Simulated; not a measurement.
# As2Cs2H4O8, revPBE: a self-consistent calculation at fixed positions

Program: an electronic-structure code (development build), plane waves with its own PAW datasets. The cell is disordered. It was generated, and needn't be a real material.

## Input

Lengths are in Å, energies in eV and positions fractional. Keys for the starting density, mixing and convergence are left out.

```yaml
crystal:
  lattice:
    - [6.085884, -0.033453, -0.692078]
    - [1.071639, 6.53418, -0.629182]
    - [0.524287, 0.304761, 6.588624]
  atoms:
    - { symbol: As, position: [0.894523, 0.401711, 0.672388] }
    - { symbol: As, position: [0.036291, 0.733103, 0.828297] }
    - { symbol: Cs, position: [0.982951, 0.070741, 0.251575] }
    - { symbol: Cs, position: [0.559117, 0.630153, 0.060905] }
    - { symbol: H, position: [0.833985, 0.798715, 0.581715] }
    - { symbol: H, position: [0.382051, 0.218816, 0.137512] }
    - { symbol: H, position: [0.212125, 0.668945, 0.355256] }
    - { symbol: H, position: [0.883966, 0.516345, 0.387137] }
    - { symbol: O, position: [0.481509, 0.510164, 0.598251] }
    - { symbol: O, position: [0.149319, 0.024814, 0.708943] }
    - { symbol: O, position: [0.461619, 0.285988, 0.375948] }
    - { symbol: O, position: [0.573313, 0.761993, 0.523578] }
    - { symbol: O, position: [0.602244, 0.114194, 0.594065] }
    - { symbol: O, position: [0.332622, 0.237157, 0.725291] }
    - { symbol: O, position: [0.148519, 0.374253, 0.936355] }
    - { symbol: O, position: [0.098562, 0.509213, 0.196745] }
kpoints:
  mp_grid: { grid: [3, 3, 3], shift: [0.5, 0.5, 0.0] }
magnetization:
  spin_polarized: false
scf:
  occupations: { method: cold, width: 0.0976 }
  lower_state_search: "off"
hamiltonian:
  pseudopotentials: { kind: paw }
  xc: revpbe
basis:
  ecutwfc: 420
```

## Result

- Free energy: -25658.2094 eV per cell, -1603.6381 eV per atom (its zero depends on the PAW datasets)
- Energy extrapolated to zero smearing: -25658.2091 eV per cell
- Valence electrons: 100
- k-points at the start of the run: 14
- Spin: not polarised

Electrons near each atom are the smooth valence density's integral over a sphere (radii in Å: As 1.40, Cs 1.40, H 0.66, O 0.95). The spheres may overlap, only waves up to 11 Å⁻¹ are summed, and the values aren't ionic charges.

| Atom | Electrons |
|---|---|
| As 1 | 13.51 |
| As 2 | 13.63 |
| Cs 3 | 6.71 |
| Cs 4 | 6.70 |
| H 5 | 0.48 |
| H 6 | 0.45 |
| H 7 | 0.43 |
| H 8 | 0.49 |
| O 9 | 5.22 |
| O 10 | 5.28 |
| O 11 | 5.20 |
| O 12 | 5.24 |
| O 13 | 5.19 |
| O 14 | 5.18 |
| O 15 | 5.32 |
| O 16 | 5.29 |

Long-wave Fourier components of the smooth valence density, as its integral over the cell times exp(-iG·r), in electrons:

| h k l | d, Å | Re | Im |
|---|---|---|---|
| 0 0 1 | 6.609 | -9.32 | 24.0 |
| 0 1 0 | 6.556 | -17.6 | -4.83 |
| 1 0 0 | 6.038 | 12.4 | -5.17 |
| 1 1 0 | 4.857 | -6.30 | 2.21 |
| 0 1 -1 | 4.729 | -3.11 | 13.5 |
| 0 1 1 | 4.584 | -4.64 | 6.38 |
| 1 0 -1 | 4.523 | 14.3 | -21.2 |
| 1 0 1 | 4.396 | 15.9 | 0.19 |
| 1 -1 0 | 4.117 | 1.27 | -6.20 |
| 1 1 -1 | 4.003 | -5.33 | 10.4 |
| 1 1 1 | 3.831 | 0.66 | 0.91 |
| 1 -1 1 | 3.495 | 15.9 | -5.05 |
| 1 -1 -1 | 3.495 | -12.3 | 8.03 |
| 0 0 2 | 3.305 | -13.7 | -10.7 |

This state isn't known to be the ground state.
